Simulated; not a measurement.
# K3GaF6, PBE: a self-consistent calculation at fixed positions

Program: an electronic-structure code (development build), plane waves with its own PAW datasets. The cell is a known structure type with other elements put in, at an estimated volume. It was generated, and needn't be a real material.

## Input

Lengths are in Å, energies in eV and positions fractional. Keys for the starting density, mixing and convergence are left out.

```yaml
crystal:
  lattice:
    - [0.0, 4.613211, 4.613211]
    - [4.613211, 0.0, 4.613211]
    - [4.613211, 4.613211, 0.0]
  atoms:
    - { symbol: K, position: [0.75, 0.75, 0.75] }
    - { symbol: K, position: [0.25, 0.25, 0.25] }
    - { symbol: K, position: [0.0, 0.0, 0.0] }
    - { symbol: Ga, position: [0.5, 0.5, 0.5] }
    - { symbol: F, position: [0.2965, 0.7035, 0.7035] }
    - { symbol: F, position: [0.7035, 0.2965, 0.7035] }
    - { symbol: F, position: [0.7035, 0.2965, 0.2965] }
    - { symbol: F, position: [0.2965, 0.7035, 0.2965] }
    - { symbol: F, position: [0.7035, 0.7035, 0.2965] }
    - { symbol: F, position: [0.2965, 0.2965, 0.7035] }
kpoints:
  mp_grid: { grid: [4, 4, 4], shift: [0.0, 0.0, 0.0] }
magnetization:
  spin_polarized: false
scf:
  occupations: { method: fermi_dirac }
  lower_state_search: "off"
hamiltonian:
  pseudopotentials: { kind: paw }
  xc: pbe
basis:
  ecutwfc: 420
```

## Result

- Free energy: -13257.2367 eV per cell, -1325.7237 eV per atom (its zero depends on the PAW datasets)
- Energy extrapolated to zero smearing: -13257.2367 eV per cell
- Valence electrons: 82
- k-points at the start of the run: 8
- Spin: not polarised

Electrons near each atom are the smooth valence density's integral over a sphere (radii in Å: K 1.40, Ga 1.40, F 0.96). The spheres may overlap, only waves up to 11 Å⁻¹ are summed, and the values aren't ionic charges.

| Atom | Electrons |
|---|---|
| K 1 | 7.74 |
| K 2 | 7.74 |
| K 3 | 7.80 |
| Ga 4 | 13.56 |
| F 5 | 6.72 |
| F 6 | 6.72 |
| F 7 | 6.72 |
| F 8 | 6.72 |
| F 9 | 6.72 |
| F 10 | 6.72 |

Long-wave Fourier components of the smooth valence density, as its integral over the cell times exp(-iG·r), in electrons:

| h k l | d, Å | Re | Im |
|---|---|---|---|
| 0 0 1 | 5.327 | -15.4 | 0.00 |
| 0 1 0 | 5.327 | -15.4 | 0.00 |
| 1 0 0 | 5.327 | -15.4 | 0.00 |
| 1 1 1 | 5.327 | -15.4 | 0.00 |
| 0 1 1 | 4.613 | 19.1 | 0.00 |
| 1 0 1 | 4.613 | 19.1 | 0.00 |
| 1 1 0 | 4.613 | 19.1 | 0.00 |
| 0 1 -1 | 3.262 | 17.8 | 0.00 |
| 1 0 -1 | 3.262 | 17.8 | 0.00 |
| 1 1 2 | 3.262 | 17.8 | 0.00 |
| 1 -1 0 | 3.262 | 17.8 | 0.00 |
| 1 2 1 | 3.262 | 17.8 | 0.00 |
| 2 1 1 | 3.262 | 17.8 | 0.00 |
| 0 1 2 | 2.782 | -1.80 | 0.00 |

This state isn't known to be the ground state.
